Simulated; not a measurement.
# Ir4Ge8Tb4, r2SCAN: a self-consistent calculation at fixed positions

Program: an electronic-structure code (development build), plane waves with its own PAW datasets. The cell is a slab in vacuum. It was generated, and needn't be a real material.

## Input

Lengths are in Å, energies in eV and positions fractional. Keys for the starting density, mixing and convergence are left out.

```yaml
crystal:
  lattice:
    - [4.195745, 0.0, 0.0]
    - [0.171247, 8.916993, 0.0]
    - [0.0, 0.0, 23.67987185]
  atoms:
    - { symbol: Ir, position: [0.444017, 0.7425, 0.40980233] }
    - { symbol: Ir, position: [0.959905, 0.186804, 0.55626526] }
    - { symbol: Ir, position: [0.913894, 0.724646, 0.55231698] }
    - { symbol: Ir, position: [0.424311, 0.213013, 0.41069385] }
    - { symbol: Ge, position: [0.425712, 0.629827, 0.51044319] }
    - { symbol: Ge, position: [0.901755, 0.10858, 0.4434267] }
    - { symbol: Ge, position: [0.906543, 0.794991, 0.44522359] }
    - { symbol: Ge, position: [0.455622, 0.334596, 0.51412173] }
    - { symbol: Ge, position: [0.510965, 0.444648, 0.35895465] }
    - { symbol: Ge, position: [0.900358, 0.963334, 0.59365293] }
    - { symbol: Tb, position: [0.471641, 0.21064, 0.64104536] }
    - { symbol: Tb, position: [0.423768, 0.713739, 0.63471018] }
    - { symbol: Ge, position: [0.467632, 0.955323, 0.37652674] }
    - { symbol: Ge, position: [0.9608, 0.468817, 0.59558184] }
    - { symbol: Tb, position: [0.917135, 0.471456, 0.4558697] }
    - { symbol: Tb, position: [0.418595, 0.95172, 0.51272007] }
kpoints:
  mp_grid: { grid: [4, 2, 1], shift: [0.0, 0.5, 0.0] }
magnetization:
  spin_polarized: false
scf:
  occupations: { method: fermi_dirac }
hamiltonian:
  pseudopotentials: { kind: paw }
  xc: r2scan
efield:
  axis: 3
  dipole_correction: true
basis:
  ecutwfc: 500
```

## Result

- Free energy: -122026.3832 eV per cell, -7626.6490 eV per atom (its zero depends on the PAW datasets)
- Energy extrapolated to zero smearing: -122026.0558 eV per cell
- Valence electrons: 256
- k-points at the start of the run: 4
- Spin: not polarised

Electrons near each atom are the smooth valence density's integral over a sphere (radii in Å: Ir 1.40, Ge 1.40, Tb 1.40). The spheres may overlap, only waves up to 11 Å⁻¹ are summed, and the values aren't ionic charges.

| Atom | Electrons |
|---|---|
| Ir 1 | 16.63 |
| Ir 2 | 16.26 |
| Ir 3 | 16.46 |
| Ir 4 | 16.19 |
| Ge 5 | 13.44 |
| Ge 6 | 13.26 |
| Ge 7 | 13.64 |
| Ge 8 | 13.14 |
| Ge 9 | 12.75 |
| Ge 10 | 13.65 |
| Tb 11 | 16.80 |
| Tb 12 | 16.86 |
| Ge 13 | 13.58 |
| Ge 14 | 12.97 |
| Tb 15 | 16.95 |
| Tb 16 | 16.96 |

Long-wave Fourier components of the smooth valence density, as the integral over the cell of the density times exp(-iG·r), in electrons:

| h k l | d, Å | Re | Im |
|---|---|---|---|
| 0 0 1 | 23.680 | -217 | 5.87 |
| 0 0 2 | 11.840 | 123 | -5.40 |
| 0 1 0 | 8.917 | 4.75 | 5.90 |
| 0 1 1 | 8.345 | -4.60 | -5.96 |
| 0 1 -1 | 8.345 | -4.60 | -7.50 |
| 0 0 3 | 7.893 | -23.9 | -1.46 |
| 0 1 2 | 7.123 | 3.51 | 8.22 |
| 0 1 -2 | 7.123 | 3.20 | 7.63 |
| 0 0 4 | 5.920 | -34.8 | 8.73 |
| 0 1 3 | 5.910 | 0.04 | -9.47 |
| 0 1 -3 | 5.910 | 0.67 | -4.71 |
| 0 1 4 | 4.932 | -6.19 | 5.88 |
| 0 1 -4 | 4.932 | -6.55 | 1.04 |
| 0 0 5 | 4.736 | 42.0 | -9.81 |

This state isn't known to be the ground state. Spin polarisation was switched off, and a magnetic state may lie much lower.
